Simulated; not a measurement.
# Ag2As4Ce2, PBE with spin-orbit coupling: a self-consistent calculation at fixed positions

Program: an electronic-structure code (development build), plane waves with its own PAW datasets. The cell matches entry 1525868 of the Crystallography Open Database, at 1.000 times its volume per atom.

## Input

Lengths are in Å, energies in eV and positions fractional. Keys for the starting density, mixing and convergence are left out.

```yaml
crystal:
  lattice:
    - [4.078186, 0.0, 0.0]
    - [0.0, 4.078186, 0.0]
    - [0.0, 0.0, 10.527455]
  atoms:
    - { symbol: Ag, position: [0.75, 0.25, 0.0] }
    - { symbol: Ag, position: [0.25, 0.75, 0.0] }
    - { symbol: As, position: [0.25, 0.25, 0.1747] }
    - { symbol: As, position: [0.75, 0.75, 0.8253] }
    - { symbol: Ce, position: [0.25, 0.25, 0.7293] }
    - { symbol: Ce, position: [0.75, 0.75, 0.2707] }
    - { symbol: As, position: [0.75, 0.25, 0.5] }
    - { symbol: As, position: [0.25, 0.75, 0.5] }
kpoints:
  mp_grid: { grid: [5, 5, 2], shift: [0.0, 0.0, 0.5] }
magnetization:
  noncollinear: true
  spin_orbit: true
scf:
  occupations: { method: fermi_dirac }
hamiltonian:
  pseudopotentials: { kind: paw_fr }
  xc: pbe
basis:
  ecutwfc: 420
```

## Result

- Free energy: -47780.2729 eV per cell, -5972.5341 eV per atom (its zero depends on the PAW datasets)
- Energy extrapolated to zero smearing: -47780.0892 eV per cell
- Valence electrons: 122
- k-points at the start of the run: 6
- Spin: spinor wavefunctions, with every site's spin moment under 0.01 μB

Electrons near each atom are the smooth valence density's integral over a sphere (radii in Å: Ag 1.40, As 1.40, Ce 1.40). The spheres may overlap, only waves up to 11 Å⁻¹ are summed, and the values aren't ionic charges.

| Atom | Electrons |
|---|---|
| Ag 1 | 18.16 |
| Ag 2 | 18.16 |
| As 3 | 14.14 |
| As 4 | 14.14 |
| Ce 5 | 9.31 |
| Ce 6 | 9.31 |
| As 7 | 13.92 |
| As 8 | 13.92 |

Long-wave Fourier components of the smooth valence density, as the integral over the cell of the density times exp(-iG·r), in electrons:

| h k l | d, Å | Re | Im |
|---|---|---|---|
| 0 0 1 | 10.527 | 18.0 | 0.00 |
| 0 0 2 | 5.264 | 27.2 | 0.00 |
| 0 1 1 | 3.803 | -7.97 | 0.00 |
| 0 1 -1 | 3.803 | 7.97 | 0.00 |
| 1 0 1 | 3.803 | -7.97 | 0.00 |
| 1 0 -1 | 3.803 | 7.97 | 0.00 |
| 0 0 3 | 3.509 | -11.6 | 0.00 |
| 0 1 2 | 3.224 | -19.7 | 0.00 |
| 0 1 -2 | 3.224 | 19.7 | 0.00 |
| 1 0 2 | 3.224 | -19.7 | 0.00 |
| 1 0 -2 | 3.224 | 19.7 | 0.00 |
| 1 1 0 | 2.884 | 16.1 | 0.00 |
| 1 -1 0 | 2.884 | -16.1 | 0.00 |
| 1 1 1 | 2.781 | -2.90 | 0.00 |

A later search on this cell and these settings reached a state 1.2 meV per atom lower, so the state above isn't the ground state. An open f shell has many self-consistent states, and a run often ends in a higher one.
